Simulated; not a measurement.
# Ni4Pr4Ag2, r2SCAN: a self-consistent calculation at fixed positions

Program: an electronic-structure code (development build), plane waves with its own PAW datasets. The cell is a known structure type with other elements put in, at an estimated volume. It was generated, and needn't be a real material.

## Input

Lengths are in Å, energies in eV and positions fractional. Keys for the starting density, mixing and convergence are left out.

```yaml
crystal:
  lattice:
    - [7.342553, 0.0, 0.0]
    - [0.0, 7.342553, 0.0]
    - [0.0, 0.0, 3.715014]
  atoms:
    - { symbol: Ni, position: [0.38158, 0.88158, 0.0] }
    - { symbol: Ni, position: [0.11842, 0.38158, 0.0] }
    - { symbol: Ni, position: [0.61842, 0.11842, 0.0] }
    - { symbol: Ni, position: [0.88158, 0.61842, 0.0] }
    - { symbol: Pr, position: [0.17634, 0.67634, 0.5] }
    - { symbol: Pr, position: [0.32366, 0.17634, 0.5] }
    - { symbol: Pr, position: [0.82366, 0.32366, 0.5] }
    - { symbol: Pr, position: [0.67634, 0.82366, 0.5] }
    - { symbol: Ag, position: [0.0, 0.0, 0.0] }
    - { symbol: Ag, position: [0.5, 0.5, 0.0] }
kpoints:
  mp_grid: { grid: [3, 3, 5], shift: [0.0, 0.0, 0.0] }
magnetization:
  spin_polarized: false
scf:
  occupations: { method: methfessel_paxton, width: 0.0375 }
hamiltonian:
  pseudopotentials: { kind: paw }
  xc: r2scan
basis:
  ecutwfc: 500
```

## Result

- Free energy: -66380.9559 eV per cell, -6638.0956 eV per atom (its zero depends on the PAW datasets)
- Energy extrapolated to zero smearing: -66380.9568 eV per cell
- Valence electrons: 162
- k-points at the start of the run: 23 (the crystal's symmetry wasn't imposed)
- Spin: not polarised

Electrons near each atom are the smooth valence density's integral over a sphere (radii in Å: Ni 1.38, Pr 1.40, Ag 1.40). The spheres may overlap, only waves up to 11 Å⁻¹ are summed, and the values aren't ionic charges.

| Atom | Electrons |
|---|---|
| Ni 1 | 17.74 |
| Ni 2 | 17.74 |
| Ni 3 | 17.74 |
| Ni 4 | 17.74 |
| Pr 5 | 10.46 |
| Pr 6 | 10.46 |
| Pr 7 | 10.46 |
| Pr 8 | 10.46 |
| Ag 9 | 18.09 |
| Ag 10 | 18.09 |

Long-wave Fourier components of the smooth valence density, as its integral over the cell times exp(-iG·r), in electrons:

| h k l | d, Å | Re | Im |
|---|---|---|---|
| 1 1 0 | 5.192 | -10.0 | 0.01 |
| 1 -1 0 | 5.192 | -10.0 | 0.00 |
| 0 0 1 | 3.715 | 59.9 | 0.00 |
| 0 2 0 | 3.671 | 16.5 | 0.00 |
| 2 0 0 | 3.671 | 16.5 | 0.00 |
| 1 2 0 | 3.284 | 20.5 | 0.00 |
| 1 -2 0 | 3.284 | -20.5 | -0.01 |
| 2 1 0 | 3.284 | -20.5 | 0.00 |
| 2 -1 0 | 3.284 | 20.5 | -0.01 |
| 1 1 1 | 3.021 | 0.29 | -0.01 |
| 1 1 -1 | 3.021 | 0.30 | -0.01 |
| 1 -1 1 | 3.021 | 0.28 | 0.00 |
| 1 -1 -1 | 3.021 | 0.27 | 0.00 |
| 0 2 1 | 2.611 | 37.4 | 0.00 |

This state isn't known to be the ground state.
